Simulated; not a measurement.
# Te2U2, r2SCAN: a self-consistent calculation at fixed positions

Program: an electronic-structure code (development build), plane waves with its own PAW datasets. The cell matches entry 1540039 of the Crystallography Open Database, at 1.000 times its volume per atom.

## Input

Lengths are in Å, energies in eV and positions fractional. Keys for the starting density, mixing and convergence are left out.

```yaml
crystal:
  lattice:
    - [3.07626663, 3.07626663, 6.15253325]
    - [6.15253325, 3.07626663, 3.07626663]
    - [3.07626663, 6.15253325, 3.07626663]
  atoms:
    - { symbol: Te, position: [0.0, 0.0, 0.0] }
    - { symbol: Te, position: [0.5, 0.5, 0.5] }
    - { symbol: U, position: [0.25, 0.25, 0.25], spin: 2.0 }
    - { symbol: U, position: [0.75, 0.75, 0.75], spin: -2.0 }
kpoints:
  mp_grid: { grid: [5, 5, 5], shift: [0.0, 0.0, 0.0] }
magnetization:
  spin_polarized: true
scf:
  occupations: { method: gaussian, width: 0.0405 }
hamiltonian:
  pseudopotentials: { kind: paw }
  xc: r2scan
basis:
  ecutwfc: 500
```

## Result

- Free energy: -42191.4767 eV per cell, -10547.8692 eV per atom (its zero depends on the PAW datasets)
- Energy extrapolated to zero smearing: -42191.4761 eV per cell
- Valence electrons: 60
- k-points at the start of the run: 63 (the crystal's symmetry wasn't imposed)
- Spin: collinear
- Total spin moment of the cell: about -0.2 μB

Electrons near each atom are the smooth valence density's integral over a sphere (radii in Å: Te 1.40, U 1.40). The spheres may overlap, only waves up to 11 Å⁻¹ are summed, and the values aren't ionic charges. The spin moments are the program's own, from other spheres that don't overlap.

| Atom | Electrons | Spin moment, μB |
|---|---|---|
| Te 1 | 14.39 | 0.00 |
| Te 2 | 14.39 | 0.00 |
| U 3 | 10.96 | 2.60 |
| U 4 | 10.97 | -2.69 |

Long-wave Fourier components of the smooth valence density, as the integral over the cell of the density times exp(-iG·r), in electrons:

| h k l | d, Å | Re | Im |
|---|---|---|---|
| 2 2 2 | 3.552 | 7.49 | 0.00 |
| 0 1 1 | 3.552 | 7.46 | 0.00 |
| 1 0 1 | 3.552 | 7.46 | 0.00 |
| 1 1 0 | 3.552 | 7.46 | 0.00 |
| 1 1 2 | 3.076 | 30.7 | 0.00 |
| 1 2 1 | 3.076 | 30.7 | 0.00 |
| 2 1 1 | 3.076 | 30.7 | 0.00 |
| 2 3 3 | 2.175 | 18.9 | 0.00 |
| 3 2 3 | 2.175 | 18.9 | 0.00 |
| 3 3 2 | 2.175 | 18.9 | 0.00 |
| 0 1 -1 | 2.175 | 19.0 | 0.00 |
| 1 0 -1 | 2.175 | 19.0 | 0.00 |
| 1 -1 0 | 2.175 | 19.0 | 0.00 |
| 3 4 3 | 1.855 | 7.33 | 0.00 |

This state isn't known to be the ground state. An open f shell has many self-consistent states, and a run often ends in a higher one.
